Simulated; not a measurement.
# Br6Rb2Pd, r2SCAN: a self-consistent calculation at fixed positions

Program: an electronic-structure code (development build), plane waves with its own PAW datasets. The cell is a crystal's, with a point defect. It was generated, and needn't be a real material.

## Input

Lengths are in Å, energies in eV and positions fractional. Keys for the starting density, mixing and convergence are left out.

```yaml
crystal:
  lattice:
    - [0.036778, 4.999484, 4.80223]
    - [4.987649, -0.021888, 4.860897]
    - [5.073132, 5.143634, -0.107372]
  atoms:
    - { symbol: Br, position: [0.00905, 0.000773, 0.988949] }
    - { symbol: Rb, position: [0.258128, 0.246724, 0.247693] }
    - { symbol: Rb, position: [0.753053, 0.749445, 0.73941] }
    - { symbol: Br, position: [0.753054, 0.252719, 0.245816] }
    - { symbol: Br, position: [0.249508, 0.746344, 0.248993] }
    - { symbol: Pd, position: [0.256426, 0.748923, 0.752456] }
    - { symbol: Br, position: [0.754166, 0.254627, 0.749309] }
    - { symbol: Br, position: [0.248172, 0.263779, 0.747842] }
    - { symbol: Br, position: [0.755008, 0.757639, 0.242666] }
kpoints:
  mp_grid: { grid: [3, 3, 3], shift: [0.5, 0.5, 0.0] }
magnetization:
  spin_polarized: false
scf:
  occupations: { method: fermi_dirac }
  lower_state_search: "off"
hamiltonian:
  pseudopotentials: { kind: paw }
  xc: r2scan
basis:
  ecutwfc: 500
```

## Result

- Free energy: -30302.3498 eV per cell, -3366.9278 eV per atom (its zero depends on the PAW datasets)
- Energy extrapolated to zero smearing: -30302.3041 eV per cell
- Valence electrons: 78
- k-points at the start of the run: 14
- Spin: not polarised

Electrons near each atom are the smooth valence density's integral over a sphere (radii in Å: Br 1.40, Rb 1.40, Pd 1.40). The spheres may overlap, only waves up to 11 Å⁻¹ are summed, and the values aren't ionic charges.

| Atom | Electrons |
|---|---|
| Br 1 | 6.29 |
| Rb 2 | 7.47 |
| Rb 3 | 7.47 |
| Br 4 | 6.17 |
| Br 5 | 6.07 |
| Pd 6 | 17.13 |
| Br 7 | 6.08 |
| Br 8 | 6.10 |
| Br 9 | 6.10 |

Long-wave Fourier components of the smooth valence density, as its integral over the cell times exp(-iG·r), in electrons:

| h k l | d, Å | Re | Im |
|---|---|---|---|
| 0 0 1 | 5.892 | 5.57 | 10.6 |
| 0 1 0 | 5.762 | 4.72 | 10.2 |
| 1 1 1 | 5.724 | 6.77 | 10.2 |
| 1 0 0 | 5.672 | 4.89 | -10.5 |
| 1 0 1 | 5.079 | 12.3 | -0.56 |
| 0 1 1 | 5.011 | -8.29 | -0.52 |
| 1 1 0 | 4.883 | 12.2 | -0.06 |
| 1 1 2 | 3.611 | -3.59 | 1.69 |
| 0 1 -1 | 3.580 | 15.5 | 0.38 |
| 1 -1 0 | 3.525 | -3.66 | 0.32 |
| 1 0 -1 | 3.513 | -3.63 | -0.65 |
| 1 2 1 | 3.481 | -3.56 | 1.83 |
| 2 1 1 | 3.463 | 15.2 | -1.04 |
| 1 0 2 | 3.100 | 4.39 | 9.23 |

This state isn't known to be the ground state.
